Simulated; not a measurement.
# Y4S2B4, Hartree-Fock: a self-consistent calculation at fixed positions

Program: an electronic-structure code (development build), plane waves with its own PAW datasets. The cell is a known structure type with other elements put in, then strained and with its atoms displaced. It was generated, and needn't be a real material.

## Input

Lengths are in Å, energies in eV and positions fractional. Keys for the starting density, mixing and convergence are left out.

```yaml
crystal:
  lattice:
    - [7.087153, 0.008327, -0.014154]
    - [0.008327, 7.12952, 0.033566]
    - [-0.007653, 0.018149, 3.827033]
  atoms:
    - { symbol: "Y", position: [0.164906, 0.691708, 0.523897] }
    - { symbol: "Y", position: [0.350311, 0.137424, 0.495362] }
    - { symbol: "Y", position: [0.790339, 0.344378, 0.487509] }
    - { symbol: "Y", position: [0.707256, 0.807528, 0.472357] }
    - { symbol: S, position: [0.024496, 0.021373, 0.939998] }
    - { symbol: S, position: [0.489235, 0.467563, 0.922912] }
    - { symbol: B, position: [0.368703, 0.846966, 0.946836] }
    - { symbol: B, position: [0.07898, 0.399472, 0.947287] }
    - { symbol: B, position: [0.630967, 0.131084, 0.954032] }
    - { symbol: B, position: [0.918992, 0.672017, 0.040349] }
kpoints:
  mp_grid: { grid: [2, 2, 3], shift: [0, 0, 0] }
magnetization:
  spin_polarized: false
scf:
  occupations: { method: methfessel_paxton, width: 0.0615 }
hamiltonian:
  pseudopotentials: { kind: paw }
  xc: hf
basis:
  ecutwfc: 420
```

## Result

The hybrid ran on the mesh above. Its free energy and density were then corrected to a 3×3×5 mesh, by adding the change that a PBE run showed between the two meshes.

- Free energy: -17599.3907 eV per cell, -1759.9391 eV per atom (its zero depends on the PAW datasets)
- Valence electrons: 68
- k-points at the start of the run: 8
- Spin: not polarised

Electrons near each atom are the smooth valence density's integral over a sphere (radii in Å: Y 1.40, S 1.32, B 1.15). The spheres may overlap, only waves up to 11 Å⁻¹ are summed, and the values aren't ionic charges.

| Atom | Electrons |
|---|---|
| Y 1 | 8.80 |
| Y 2 | 8.62 |
| Y 3 | 8.66 |
| Y 4 | 8.65 |
| S 5 | 5.32 |
| S 6 | 5.36 |
| B 7 | 2.45 |
| B 8 | 2.32 |
| B 9 | 2.47 |
| B 10 | 2.64 |

Long-wave Fourier components of the smooth valence density, as its integral over the cell times exp(-iG·r), in electrons:

| h k l | d, Å | Re | Im |
|---|---|---|---|
| 0 1 0 | 7.129 | 0.78 | 1.89 |
| 1 0 0 | 7.087 | 0.23 | 1.32 |
| 1 1 0 | 5.032 | -0.44 | 1.44 |
| 1 -1 0 | 5.020 | -4.05 | -7.72 |
| 0 0 1 | 3.827 | -12.1 | 3.60 |
| 0 2 0 | 3.565 | -7.44 | -0.17 |
| 2 0 0 | 3.543 | -7.03 | -0.18 |
| 0 1 1 | 3.385 | 0.28 | -2.29 |
| 1 0 -1 | 3.373 | -1.63 | -1.54 |
| 1 0 1 | 3.362 | 4.22 | -2.15 |
| 0 1 -1 | 3.359 | -1.15 | -1.34 |
| 1 2 0 | 3.188 | -13.2 | -3.10 |
| 1 -2 0 | 3.182 | 11.1 | -2.59 |
| 2 1 0 | 3.176 | 8.02 | -0.92 |

This state isn't known to be the ground state.
